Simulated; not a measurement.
# CoO4H2GdRb, PBE +U: a self-consistent calculation at fixed positions

Program: an electronic-structure code (development build), plane waves with its own PAW datasets. The cell is a stack of two films. It was generated, and needn't be a real material.

## Input

Lengths are in Å, energies in eV and positions fractional. Keys for the starting density, mixing and convergence are left out.

```yaml
crystal:
  lattice:
    - [4.063591, 0.050302, -0.020982]
    - [0.917404, 3.201877, 0.021279]
    - [-0.047844, 0.07714, 9.337594]
  atoms:
    - { symbol: Co, position: [0.013029, 0.379461, 0.167819], spin: 3.0 }
    - { symbol: O, position: [0.23019, 0.885954, 0.056732] }
    - { symbol: O, position: [0.781705, 0.889894, 0.281162] }
    - { symbol: H, position: [0.436412, 0.887946, 0.056985] }
    - { symbol: H, position: [0.594235, 0.878278, 0.281034] }
    - { symbol: Gd, position: [0.022252, 0.348788, 0.571245], spin: -7.0 }
    - { symbol: O, position: [0.665558, 0.006569, 0.676312] }
    - { symbol: O, position: [0.331581, 0.673776, 0.471646] }
    - { symbol: Rb, position: [0.32032, 0.670863, 0.876527] }
kpoints:
  mp_grid: { grid: [5, 6, 2], shift: [0.5, 0.0, 0.5] }
magnetization:
  spin_polarized: true
scf:
  occupations: { method: fermi_dirac }
hamiltonian:
  pseudopotentials: { kind: paw }
  xc: pbe
  hubbard:
    sites:
      - { species: Co, l: d, u_eff: 1.83 }
      - { species: Gd, l: f, u_eff: 5.91 }
    projectors: all-electron-ortho-atomic
basis:
  ecutwfc: 420
```

## Result

- Free energy: -20021.1775 eV per cell, -2224.5753 eV per atom (its zero depends on the PAW datasets)
- Energy extrapolated to zero smearing: -20021.1220 eV per cell
- Valence electrons: 70
- k-points at the start of the run: 30
- Spin: collinear
- Total spin moment of the cell: about -4.0 μB

Electrons near each atom are the smooth valence density's integral over a sphere (radii in Å: Co 1.39, O 0.95, H 0.66, Gd 1.40, Rb 1.40). The spheres may overlap, only waves up to 11 Å⁻¹ are summed, and the values aren't ionic charges. The spin moments are the program's own, from other spheres that don't overlap.

| Atom | Electrons | Spin moment, μB |
|---|---|---|
| Co 1 | 16.28 | 2.16 |
| O 2 | 6.15 | 0.02 |
| O 3 | 5.98 | 0.02 |
| H 4 | 1.50 | 0.00 |
| H 5 | 1.73 | 0.00 |
| Gd 6 | 15.77 | -6.75 |
| O 7 | 5.57 | 0.19 |
| O 8 | 5.58 | 0.29 |
| Rb 9 | 8.14 | 0.00 |

Long-wave Fourier components of the smooth valence density, as its integral over the cell times exp(-iG·r), in electrons:

| h k l | d, Å | Re | Im |
|---|---|---|---|
| 0 0 1 | 9.336 | -4.73 | -6.05 |
| 0 0 2 | 4.668 | 1.91 | -21.2 |
| 1 0 0 | 3.892 | 19.1 | -7.79 |
| 1 0 -1 | 3.611 | -3.68 | 4.65 |
| 1 0 1 | 3.574 | -0.31 | -16.3 |
| 0 1 0 | 3.190 | -7.32 | -2.86 |
| 0 0 3 | 3.112 | -12.2 | 10.4 |
| 0 1 1 | 3.034 | 1.24 | 7.81 |
| 1 0 -2 | 3.011 | -2.41 | 4.78 |
| 0 1 -1 | 3.003 | 3.51 | 1.43 |
| 1 0 2 | 2.968 | 0.49 | -33.9 |
| 1 1 0 | 2.911 | -9.61 | -10.5 |
| 1 1 1 | 2.783 | -0.52 | 4.14 |
| 1 1 -1 | 2.776 | 8.61 | -9.47 |

This state isn't known to be the ground state.
